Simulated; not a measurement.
# Ta2Se4Sn2, ωPBEh: a self-consistent calculation at fixed positions

Program: an electronic-structure code (development build), plane waves with its own PAW datasets. The cell is a known structure type with other elements put in, at an estimated volume. It was generated, and needn't be a real material.

## Input

Lengths are in Å, energies in eV and positions fractional. Keys for the starting density, mixing and convergence are left out.

```yaml
crystal:
  lattice:
    - [1.698472, 2.941838, 0.0]
    - [-1.698472, 2.941838, 0.0]
    - [0.0, 0.0, 17.922021]
  atoms:
    - { symbol: Ta, position: [0.3333, 0.3334, 0.25] }
    - { symbol: Ta, position: [0.6666, 0.6667, 0.75] }
    - { symbol: Se, position: [0.0, 0.0, 0.16] }
    - { symbol: Se, position: [0.0, 0.0, 0.66] }
    - { symbol: Se, position: [0.0, 0.0, 0.34] }
    - { symbol: Se, position: [0.0, 0.0, 0.84] }
    - { symbol: Sn, position: [0.0, 0.0, 0.0] }
    - { symbol: Sn, position: [0.0, 0.0, 0.5] }
kpoints:
  mp_grid: { grid: [4, 4, 1], shift: [0, 0, 0] }
magnetization:
  spin_polarized: false
scf:
  occupations: { method: fermi_dirac }
hamiltonian:
  pseudopotentials: { kind: paw }
  xc: wpbeh
basis:
  ecutwfc: 420
```

## Result

The hybrid ran on the mesh above. Its free energy and density were then corrected to a 6×6×1 mesh, by adding the change that a PBE run showed between the two meshes.

- Free energy: -53782.7706 eV per cell, -6722.8463 eV per atom (its zero depends on the PAW datasets)
- Valence electrons: 118
- k-points at the start of the run: 7
- Spin: not polarised

Electrons near each atom are the smooth valence density's integral over a sphere (radii in Å: Ta 1.40, Se 1.40, Sn 1.40). The spheres may overlap, only waves up to 11 Å⁻¹ are summed, and the values aren't ionic charges.

| Atom | Electrons |
|---|---|
| Ta 1 | 11.41 |
| Ta 2 | 11.41 |
| Se 3 | 15.34 |
| Se 4 | 15.34 |
| Se 5 | 15.34 |
| Se 6 | 15.34 |
| Sn 7 | 12.05 |
| Sn 8 | 12.05 |

Long-wave Fourier components of the smooth valence density, as the integral over the cell of the density times exp(-iG·r), in electrons:

| h k l | d, Å | Re | Im |
|---|---|---|---|
| 0 0 2 | 8.961 | -23.8 | 0.00 |
| 0 0 4 | 4.481 | 5.97 | 0.00 |
| 0 0 6 | 2.987 | 45.6 | 0.00 |
| 0 1 0 | 2.942 | 52.5 | 0.00 |
| 1 0 0 | 2.942 | 52.5 | 0.00 |
| 1 1 0 | 2.942 | 52.5 | 0.00 |
| 0 1 1 | 2.903 | -10.9 | 0.00 |
| 0 1 -1 | 2.903 | 10.9 | 0.00 |
| 1 0 1 | 2.903 | -10.9 | 0.00 |
| 1 0 -1 | 2.903 | 10.9 | 0.00 |
| 1 1 1 | 2.903 | 10.9 | 0.00 |
| 1 1 -1 | 2.903 | -10.9 | 0.00 |
| 0 1 2 | 2.795 | 3.49 | 0.00 |
| 0 1 -2 | 2.795 | 3.49 | 0.00 |

This state isn't known to be the ground state.
